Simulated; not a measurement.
# S2F2Tb2, HSE06: a self-consistent calculation at fixed positions

Program: an electronic-structure code (development build), plane waves with its own PAW datasets. The cell is a known structure type with other elements put in, at an estimated volume. It was generated, and needn't be a real material.

## Input

Lengths are in Å, energies in eV and positions fractional. Keys for the starting density, mixing and convergence are left out.

```yaml
crystal:
  lattice:
    - [3.89787809, 0.0, 0.0]
    - [0.0, 3.89787809, 0.0]
    - [0.0, 0.0, 6.8437754]
  atoms:
    - { symbol: S, position: [0.25, 0.25, 0.6486], spin: 0.0 }
    - { symbol: S, position: [0.75, 0.75, 0.3514], spin: 0.0 }
    - { symbol: F, position: [0.75, 0.25, 0.0], spin: 0.0 }
    - { symbol: F, position: [0.25, 0.75, 0.0], spin: 0.0 }
    - { symbol: Tb, position: [0.25, 0.25, 0.23007], spin: 6.0 }
    - { symbol: Tb, position: [0.75, 0.75, 0.76993], spin: 6.0 }
kpoints:
  mp_grid: { grid: [5, 5, 3], shift: [0, 0, 0] }
magnetization:
  spin_polarized: true
scf:
  occupations: { method: fermi_dirac }
hamiltonian:
  pseudopotentials: { kind: paw }
  xc: hse06
basis:
  ecutwfc: 420
```

## Result

- Free energy: -23325.6141 eV per cell, -3887.6024 eV per atom (its zero depends on the PAW datasets)
- Energy extrapolated to zero smearing: -23325.6141 eV per cell
- Valence electrons: 64
- k-points at the start of the run: 12
- Spin: collinear
- Total spin moment of the cell: about 12.0 μB

Electrons near each atom are the smooth valence density's integral over a sphere (radii in Å: S 1.32, F 0.96, Tb 1.40). The spheres may overlap, only waves up to 11 Å⁻¹ are summed, and the values aren't ionic charges. The spin moments are the program's own, from other spheres that don't overlap.

| Atom | Electrons | Spin moment, μB |
|---|---|---|
| S 1 | 5.44 | -0.03 |
| S 2 | 5.44 | -0.03 |
| F 3 | 6.76 | 0.00 |
| F 4 | 6.76 | 0.00 |
| Tb 5 | 16.49 | 5.97 |
| Tb 6 | 16.49 | 5.97 |

Long-wave Fourier components of the smooth valence density, as its integral over the cell times exp(-iG·r), in electrons:

| h k l | d, Å | Re | Im |
|---|---|---|---|
| 0 0 1 | 6.844 | 11.3 | 0.00 |
| 0 0 2 | 3.422 | -14.6 | 0.00 |
| 0 1 1 | 3.387 | -19.4 | 0.00 |
| 0 1 -1 | 3.387 | 19.4 | 0.00 |
| 1 0 1 | 3.387 | -19.4 | 0.00 |
| 1 0 -1 | 3.387 | 19.4 | 0.00 |
| 1 1 0 | 2.756 | -15.5 | 0.00 |
| 1 -1 0 | 2.756 | 15.5 | 0.00 |
| 0 1 2 | 2.572 | -8.69 | 0.00 |
| 0 1 -2 | 2.572 | 8.69 | 0.00 |
| 1 0 2 | 2.572 | -8.69 | 0.00 |
| 1 0 -2 | 2.572 | 8.69 | 0.00 |
| 1 1 1 | 2.557 | 9.80 | 0.00 |
| 1 1 -1 | 2.557 | 9.80 | 0.00 |

This state isn't known to be the ground state. A hybrid can settle in a wrong state on a partly filled d or f shell, so these values are doubtful.
